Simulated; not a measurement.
# Ba2PdS3, a composed functional: a self-consistent calculation at fixed positions

Program: an electronic-structure code (development build), plane waves with its own PAW datasets. The cell is a known structure type with other elements put in, then strained and with its atoms displaced. It was generated, and needn't be a real material.

## Input

Lengths are in Å, energies in eV and positions fractional. Keys for the starting density, mixing and convergence are left out.

```yaml
crystal:
  lattice:
    - [0.113835, -0.073108, 4.204294]
    - [0.023064, -4.58446, 0.077754]
    - [7.534549, 2.291093, -1.943172]
  atoms:
    - { symbol: Ba, position: [0.363784, 0.375847, 0.708705], spin: 0.0 }
    - { symbol: Ba, position: [0.614843, 0.641884, 0.282615], spin: 0.0 }
    - { symbol: Pd, position: [0.987051, 0.998184, 0.978426], spin: 1.0 }
    - { symbol: S, position: [0.995815, 0.517524, 0.992708], spin: 0.0 }
    - { symbol: S, position: [0.156017, 0.163821, 0.308219], spin: 0.0 }
    - { symbol: S, position: [0.867431, 0.837344, 0.702552], spin: 0.0 }
kpoints:
  mp_grid: { grid: [3, 3, 1], shift: [0, 0, 0] }
magnetization:
  spin_polarized: true
scf:
  occupations: { method: gaussian, width: 0.163 }
hamiltonian:
  pseudopotentials: { kind: paw }
  xc: { preset: r2scan0, exx: 0.178 }
basis:
  ecutwfc: 500
```

## Result

The hybrid ran on the mesh above. Its free energy and density were then corrected to a 5×4×3 mesh, by adding the change that an r2SCAN run showed between the two meshes.

- Free energy: -21640.7899 eV per cell, -3606.7983 eV per atom (its zero depends on the PAW datasets)
- Valence electrons: 56
- k-points at the start of the run: 5
- Spin: collinear, with every site's spin moment under 0.01 μB

Electrons near each atom are the smooth valence density's integral over a sphere (radii in Å: Ba 1.40, Pd 1.40, S 1.32). The spheres may overlap, only waves up to 11 Å⁻¹ are summed, and the values aren't ionic charges.

| Atom | Electrons |
|---|---|
| Ba 1 | 7.43 |
| Ba 2 | 7.40 |
| Pd 3 | 17.70 |
| S 4 | 5.64 |
| S 5 | 5.43 |
| S 6 | 5.68 |

Long-wave Fourier components of the smooth valence density, as its integral over the cell times exp(-iG·r), in electrons:

| h k l | d, Å | Re | Im |
|---|---|---|---|
| 0 0 1 | 7.595 | 14.6 | 2.48 |
| 0 1 0 | 4.397 | 6.94 | 1.00 |
| 0 1 -1 | 4.377 | 9.07 | -0.37 |
| 1 0 0 | 4.102 | 15.3 | 0.32 |
| 1 0 -1 | 3.993 | 16.4 | -1.17 |
| 0 0 2 | 3.797 | 1.93 | 3.89 |
| 0 1 1 | 3.412 | 10.3 | 2.15 |
| 0 1 -2 | 3.383 | 10.7 | -3.87 |
| 1 0 1 | 3.319 | 16.2 | 4.21 |
| 1 0 -2 | 3.151 | 16.1 | -2.34 |
| 1 1 -1 | 3.149 | 22.3 | -0.51 |
| 1 -1 0 | 3.044 | 21.4 | 0.91 |
| 1 1 0 | 2.957 | 6.57 | 1.45 |
| 1 1 -2 | 2.863 | 4.59 | -1.45 |

This state isn't known to be the ground state.
